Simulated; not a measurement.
# Mn2In2Ni4, a composed functional: a self-consistent calculation at fixed positions

Program: an electronic-structure code (development build), plane waves with its own PAW datasets. The cell is strained, with displaced atoms. It was generated, and needn't be a real material.

## Input

Lengths are in Å, energies in eV and positions fractional. Keys for the starting density, mixing and convergence are left out.

```yaml
crystal:
  lattice:
    - [-3.071527, 5.960593, 3.017757]
    - [3.170616, 0.006055, 3.104737]
    - [3.158059, 3.014256, 0.018613]
  atoms:
    - { symbol: Mn, position: [0.242807, 0.762953, 0.448378] }
    - { symbol: Mn, position: [0.787382, 0.303687, 0.559331] }
    - { symbol: In, position: [0.994267, 0.968083, 0.943201] }
    - { symbol: In, position: [0.480125, 0.575877, 0.982864] }
    - { symbol: Ni, position: [0.112784, 0.445417, 0.238889] }
    - { symbol: Ni, position: [0.583083, 0.933381, 0.295446] }
    - { symbol: Ni, position: [0.464477, 0.178301, 0.677498] }
    - { symbol: Ni, position: [0.900051, 0.636745, 0.730288] }
kpoints:
  mp_grid: { grid: [3, 5, 5], shift: [0.0, 0.5, 0.5] }
magnetization:
  spin_polarized: false
scf:
  occupations: { method: fermi_dirac, width: 0.0189 }
  lower_state_search: "off"
hamiltonian:
  pseudopotentials: { kind: paw }
  xc:
    exchange: { pbe: { weight: 1.0, kappa: 1.039, mu: 0.1518 } }
    correlation: lda
basis:
  ecutwfc: 420
```

## Result

- Free energy: -42370.7940 eV per cell, -5296.3493 eV per atom (its zero depends on the PAW datasets)
- Energy extrapolated to zero smearing: -42370.7808 eV per cell
- Valence electrons: 128
- k-points at the start of the run: 38
- Spin: not polarised

Electrons near each atom are the smooth valence density's integral over a sphere (radii in Å: Mn 1.40, In 1.40, Ni 1.38). The spheres may overlap, only waves up to 11 Å⁻¹ are summed, and the values aren't ionic charges.

| Atom | Electrons |
|---|---|
| Mn 1 | 14.42 |
| Mn 2 | 14.73 |
| In 3 | 11.89 |
| In 4 | 11.84 |
| Ni 5 | 17.94 |
| Ni 6 | 17.72 |
| Ni 7 | 17.85 |
| Ni 8 | 17.89 |

Long-wave Fourier components of the smooth valence density, as its integral over the cell times exp(-iG·r), in electrons:

| h k l | d, Å | Re | Im |
|---|---|---|---|
| 1 0 0 | 6.991 | -0.72 | 2.25 |
| 0 1 1 | 3.793 | 4.96 | 5.12 |
| 0 1 0 | 3.729 | -5.78 | 5.43 |
| 1 0 1 | 3.650 | -10.2 | 0.28 |
| 1 1 1 | 3.570 | -0.05 | 8.57 |
| 1 -1 0 | 3.561 | -27.6 | -3.43 |
| 0 0 1 | 3.543 | -16.2 | 3.50 |
| 2 0 0 | 3.495 | 22.7 | 0.01 |
| 1 -1 -1 | 3.139 | -11.7 | -2.86 |
| 1 1 0 | 3.073 | -14.4 | 13.4 |
| 2 0 1 | 2.995 | -20.3 | 7.00 |
| 1 0 -1 | 2.827 | 19.5 | -4.86 |
| 2 -1 0 | 2.809 | 9.52 | -3.97 |
| 2 1 1 | 2.791 | -3.70 | 11.1 |

This state isn't known to be the ground state.
